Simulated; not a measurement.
# Ru2SmSb2CdBr2, r2SCAN: a self-consistent calculation at fixed positions

Program: an electronic-structure code (development build), plane waves with its own PAW datasets. The cell is a stack of two films. It was generated, and needn't be a real material.

## Input

Lengths are in Å, energies in eV and positions fractional. Keys for the starting density, mixing and convergence are left out.

```yaml
crystal:
  lattice:
    - [4.103611, -0.001041, -0.000744]
    - [-2.049963, -7.264783, 0.003793]
    - [-0.001143, -0.002974, 6.315722]
  atoms:
    - { symbol: Ru, position: [0.529292, 0.448043, 0.134214], spin: 2.0 }
    - { symbol: Ru, position: [0.978429, 0.255794, 0.364873], spin: 2.0 }
    - { symbol: Sm, position: [0.788538, 0.86403, 0.245771], spin: 5.0 }
    - { symbol: Sb, position: [0.391882, 0.155296, 0.190185] }
    - { symbol: Sb, position: [0.074362, 0.555274, 0.308397] }
    - { symbol: Cd, position: [0.046853, 0.859965, 0.755641] }
    - { symbol: Br, position: [0.396922, 0.601246, 0.90843] }
    - { symbol: Br, position: [0.673418, 0.149202, 0.668308] }
kpoints:
  mp_grid: { grid: [5, 3, 3], shift: [0.5, 0.5, 0.5] }
magnetization:
  spin_polarized: true
scf:
  occupations: { method: fermi_dirac }
hamiltonian:
  pseudopotentials: { kind: paw }
  xc: r2scan
basis:
  ecutwfc: 500
```

## Result

- Free energy: -46886.6752 eV per cell, -5860.8344 eV per atom (its zero depends on the PAW datasets)
- Energy extrapolated to zero smearing: -46886.5792 eV per cell
- Valence electrons: 112
- k-points at the start of the run: 23
- Spin: collinear
- Total spin moment of the cell: about 5.9 μB

Electrons near each atom are the smooth valence density's integral over a sphere (radii in Å: Ru 1.40, Sm 1.40, Sb 1.40, Cd 1.40, Br 1.40). The spheres may overlap, only waves up to 11 Å⁻¹ are summed, and the values aren't ionic charges. The spin moments are the program's own, from other spheres that don't overlap.

| Atom | Electrons | Spin moment, μB |
|---|---|---|
| Ru 1 | 16.38 | -0.02 |
| Ru 2 | 15.93 | -0.02 |
| Sm 3 | 13.89 | 5.58 |
| Sb 4 | 13.97 | 0.00 |
| Sb 5 | 13.80 | 0.00 |
| Cd 6 | 18.67 | 0.01 |
| Br 7 | 6.86 | 0.00 |
| Br 8 | 6.25 | 0.00 |

Long-wave Fourier components of the smooth valence density, as its integral over the cell times exp(-iG·r), in electrons:

| h k l | d, Å | Re | Im |
|---|---|---|---|
| 0 1 0 | 7.265 | 0.25 | -2.36 |
| 0 0 1 | 6.316 | 3.13 | -32.9 |
| 0 1 1 | 4.769 | -25.7 | 22.7 |
| 0 1 -1 | 4.764 | 14.6 | -11.1 |
| 1 0 0 | 3.950 | 13.7 | -0.67 |
| 1 -1 0 | 3.949 | 11.3 | -8.48 |
| 0 2 0 | 3.633 | -2.52 | 9.26 |
| 1 -1 -1 | 3.349 | 2.51 | -9.33 |
| 1 0 -1 | 3.349 | -25.5 | -10.8 |
| 1 0 1 | 3.349 | -16.0 | 4.04 |
| 1 -1 1 | 3.347 | 25.5 | -14.9 |
| 0 0 2 | 3.158 | -40.0 | 0.44 |
| 0 2 1 | 3.150 | 0.36 | -1.25 |
| 0 2 -1 | 3.148 | 18.0 | 5.85 |

This state isn't known to be the ground state. An open f shell has many self-consistent states, and a run often ends in a higher one.
